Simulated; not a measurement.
# N2U2Br2, PBE: a self-consistent calculation at fixed positions

Program: an electronic-structure code (development build), plane waves with its own PAW datasets. The cell matches entry 1537497 of the Crystallography Open Database, at 1.025 times its volume per atom.

## Input

Lengths are in Å, energies in eV and positions fractional. Keys for the starting density, mixing and convergence are left out.

```yaml
crystal:
  lattice:
    - [3.97695, 0.0, 0.0]
    - [0.0, 3.97695, 0.0]
    - [0.0, 0.0, 8.016418]
  atoms:
    - { symbol: "N", position: [0.0, 0.0, 0.0] }
    - { symbol: "N", position: [0.5, 0.5, 0.0] }
    - { symbol: U, position: [0.0, 0.5, 0.144] }
    - { symbol: U, position: [0.5, 0.0, 0.856] }
    - { symbol: Br, position: [0.0, 0.5, 0.65] }
    - { symbol: Br, position: [0.5, 0.0, 0.35] }
kpoints:
  mp_grid: { grid: [5, 5, 3], shift: [0.0, 0.0, 0.5] }
magnetization:
  spin_polarized: false
scf:
  occupations: { method: fermi_dirac }
  lower_state_search: "off"
hamiltonian:
  pseudopotentials: { kind: paw }
  xc: pbe
basis:
  ecutwfc: 420
```

## Result

- Free energy: -34523.5105 eV per cell, -5753.9184 eV per atom (its zero depends on the PAW datasets)
- Energy extrapolated to zero smearing: -34523.1787 eV per cell
- Valence electrons: 52
- k-points at the start of the run: 12
- Spin: not polarised

Electrons near each atom are the smooth valence density's integral over a sphere (radii in Å: N 1.02, U 1.40, Br 1.40). The spheres may overlap, only waves up to 11 Å⁻¹ are summed, and the values aren't ionic charges.

| Atom | Electrons |
|---|---|
| N 1 | 4.98 |
| N 2 | 4.98 |
| U 3 | 11.00 |
| U 4 | 11.00 |
| Br 5 | 6.08 |
| Br 6 | 6.08 |

Long-wave Fourier components of the smooth valence density, as the integral over the cell of the density times exp(-iG·r), in electrons:

| h k l | d, Å | Re | Im |
|---|---|---|---|
| 0 0 1 | 8.016 | 17.2 | 0.00 |
| 0 0 2 | 4.008 | 2.08 | 0.00 |
| 0 1 1 | 3.563 | 0.00 | 4.83 |
| 0 1 -1 | 3.563 | 0.00 | -4.83 |
| 1 0 1 | 3.563 | 0.00 | -4.83 |
| 1 0 -1 | 3.563 | 0.00 | 4.83 |
| 0 1 2 | 2.823 | 0.00 | 14.6 |
| 0 1 -2 | 2.823 | 0.00 | -14.6 |
| 1 0 2 | 2.823 | 0.00 | -14.6 |
| 1 0 -2 | 2.823 | 0.00 | 14.6 |
| 1 1 0 | 2.812 | -8.13 | 0.00 |
| 1 -1 0 | 2.812 | -8.13 | 0.00 |
| 0 0 3 | 2.672 | 2.22 | 0.00 |
| 1 1 1 | 2.654 | 3.35 | 0.00 |

This state isn't known to be the ground state.
